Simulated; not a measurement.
# Rb2Sc2N12, PBE: a self-consistent calculation at fixed positions

Program: an electronic-structure code (development build), plane waves with its own PAW datasets. The cell is a known structure type with other elements put in, at an estimated volume. It was generated, and needn't be a real material.

## Input

Lengths are in Å, energies in eV and positions fractional. Keys for the starting density, mixing and convergence are left out.

```yaml
crystal:
  lattice:
    - [3.841968, 5.740301, 0.0]
    - [3.841968, -5.740301, 0.0]
    - [0.0, 0.0, -5.595469]
  atoms:
    - { symbol: Rb, position: [0.25, 0.75, 0.5468] }
    - { symbol: Rb, position: [0.75, 0.25, 0.4532] }
    - { symbol: Sc, position: [0.5, 0.0, 0.0] }
    - { symbol: Sc, position: [0.0, 0.5, 0.0] }
    - { symbol: "N", position: [0.4294, 0.5706, 0.8541] }
    - { symbol: "N", position: [0.0706, 0.9294, 0.8541] }
    - { symbol: "N", position: [0.5706, 0.4294, 0.1459] }
    - { symbol: "N", position: [0.9294, 0.0706, 0.1459] }
    - { symbol: "N", position: [0.6855, 0.9263, 0.7524] }
    - { symbol: "N", position: [0.8145, 0.5737, 0.7524] }
    - { symbol: "N", position: [0.9263, 0.6855, 0.2476] }
    - { symbol: "N", position: [0.5737, 0.8145, 0.2476] }
    - { symbol: "N", position: [0.3145, 0.0737, 0.2476] }
    - { symbol: "N", position: [0.1855, 0.4263, 0.2476] }
    - { symbol: "N", position: [0.0737, 0.3145, 0.7524] }
    - { symbol: "N", position: [0.4263, 0.1855, 0.7524] }
kpoints:
  mp_grid: { grid: [3, 3, 3], shift: [0.5, 0.5, 0.0] }
magnetization:
  spin_polarized: false
scf:
  occupations: { method: fermi_dirac, width: 0.031 }
  lower_state_search: "off"
hamiltonian:
  pseudopotentials: { kind: paw }
  xc: pbe
basis:
  ecutwfc: 420
```

## Result

- Free energy: -15368.1555 eV per cell, -960.5097 eV per atom (its zero depends on the PAW datasets)
- Energy extrapolated to zero smearing: -15368.1267 eV per cell
- Valence electrons: 100
- k-points at the start of the run: 8
- Spin: not polarised

Electrons near each atom are the smooth valence density's integral over a sphere (radii in Å: Rb 1.40, Sc 1.40, N 1.02). The spheres may overlap, only waves up to 11 Å⁻¹ are summed, and the values aren't ionic charges.

| Atom | Electrons |
|---|---|
| Rb 1 | 7.60 |
| Rb 2 | 7.60 |
| Sc 3 | 10.11 |
| Sc 4 | 10.11 |
| N 5 | 4.08 |
| N 6 | 4.08 |
| N 7 | 4.08 |
| N 8 | 4.08 |
| N 9 | 4.28 |
| N 10 | 4.28 |
| N 11 | 4.28 |
| N 12 | 4.28 |
| N 13 | 4.28 |
| N 14 | 4.28 |
| N 15 | 4.28 |
| N 16 | 4.28 |

Long-wave Fourier components of the smooth valence density, as its integral over the cell times exp(-iG·r), in electrons:

| h k l | d, Å | Re | Im |
|---|---|---|---|
| 1 -1 0 | 5.740 | -18.6 | 0.00 |
| 0 0 1 | 5.596 | 15.7 | 0.00 |
| 0 1 1 | 4.208 | -1.06 | 0.00 |
| 0 1 -1 | 4.208 | 1.06 | 0.00 |
| 1 0 1 | 4.208 | 1.06 | 0.00 |
| 1 0 -1 | 4.208 | -1.06 | 0.00 |
| 1 -1 1 | 4.007 | 1.24 | 0.00 |
| 1 -1 -1 | 4.007 | 1.24 | 0.00 |
| 1 1 0 | 3.842 | -13.0 | 0.00 |
| 0 2 0 | 3.193 | 11.8 | 0.00 |
| 2 0 0 | 3.193 | 11.8 | 0.00 |
| 1 1 1 | 3.167 | -14.2 | 0.00 |
| 1 1 -1 | 3.167 | -14.2 | 0.00 |
| 1 -2 1 | 2.921 | 0.53 | 0.00 |

This state isn't known to be the ground state.
